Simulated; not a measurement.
# Pb2Co2O6, r2SCAN: a self-consistent calculation at fixed positions

Program: an electronic-structure code (development build), plane waves with its own PAW datasets. The cell is a known structure type with other elements put in, at an estimated volume. It was generated, and needn't be a real material.

## Input

Lengths are in Å, energies in eV and positions fractional. Keys for the starting density, mixing and convergence are left out.

```yaml
crystal:
  lattice:
    - [3.88158996, 0.0, 4.01420345]
    - [0.0, 3.88158996, 0.0]
    - [3.88158996, 0.0, -4.01420345]
  atoms:
    - { symbol: Pb, position: [0.0, 0.0, 0.0] }
    - { symbol: Pb, position: [0.5, 0.0, 0.5] }
    - { symbol: Co, position: [0.0142, 0.5, 0.4858], spin: 3.0 }
    - { symbol: Co, position: [0.5142, 0.5, 0.9858], spin: -3.0 }
    - { symbol: O, position: [0.292, 0.5, 0.208] }
    - { symbol: O, position: [0.792, 0.5, 0.708] }
    - { symbol: O, position: [0.041, 0.0, 0.459] }
    - { symbol: O, position: [0.541, 0.0, 0.959] }
    - { symbol: O, position: [0.291, 0.5, 0.709] }
    - { symbol: O, position: [0.791, 0.5, 0.209] }
kpoints:
  mp_grid: { grid: [3, 5, 3], shift: [0.5, 0.0, 0.5] }
magnetization:
  spin_polarized: true
scf:
  occupations: { method: fermi_dirac, width: 0.022 }
hamiltonian:
  pseudopotentials: { kind: paw }
  xc: r2scan
basis:
  ecutwfc: 500
```

## Result

- Free energy: -37510.6541 eV per cell, -3751.0654 eV per atom (its zero depends on the PAW datasets)
- Energy extrapolated to zero smearing: -37510.6517 eV per cell
- Valence electrons: 98
- k-points at the start of the run: 23 (the crystal's symmetry wasn't imposed)
- Spin: collinear
- Total spin moment of the cell: about 0.0 μB

Electrons near each atom are the smooth valence density's integral over a sphere (radii in Å: Pb 1.40, Co 1.39, O 0.95). The spheres may overlap, only waves up to 11 Å⁻¹ are summed, and the values aren't ionic charges. The spin moments are the program's own, from other spheres that don't overlap.

| Atom | Electrons | Spin moment, μB |
|---|---|---|
| Pb 1 | 11.75 | 0.00 |
| Pb 2 | 11.75 | 0.00 |
| Co 3 | 17.33 | 2.55 |
| Co 4 | 17.33 | -2.55 |
| O 5 | 5.63 | -0.37 |
| O 6 | 5.63 | 0.37 |
| O 7 | 5.64 | 0.22 |
| O 8 | 5.64 | -0.22 |
| O 9 | 5.65 | 0.00 |
| O 10 | 5.65 | 0.00 |

Long-wave Fourier components of the smooth valence density, as the integral over the cell of the density times exp(-iG·r), in electrons:

| h k l | d, Å | Re | Im |
|---|---|---|---|
| 1 0 -1 | 4.014 | -17.5 | 9.79 |
| 0 1 0 | 3.882 | -19.1 | 0.00 |
| 1 0 1 | 3.882 | -19.0 | 0.00 |
| 0 0 2 | 2.790 | 29.7 | -0.11 |
| 1 1 -1 | 2.790 | 29.8 | 0.07 |
| 1 -1 -1 | 2.790 | 29.8 | 0.07 |
| 2 0 0 | 2.790 | 29.7 | 0.11 |
| 1 1 1 | 2.745 | 28.5 | 0.00 |
| 1 -1 1 | 2.745 | 28.5 | 0.00 |
| 0 1 2 | 2.266 | 8.39 | 6.91 |
| 0 1 -2 | 2.266 | 8.39 | -6.91 |
| 2 1 0 | 2.266 | 8.39 | -6.91 |
| 2 -1 0 | 2.266 | 8.39 | -6.91 |
| 2 0 -2 | 2.007 | 35.7 | -22.3 |

This state isn't known to be the ground state.
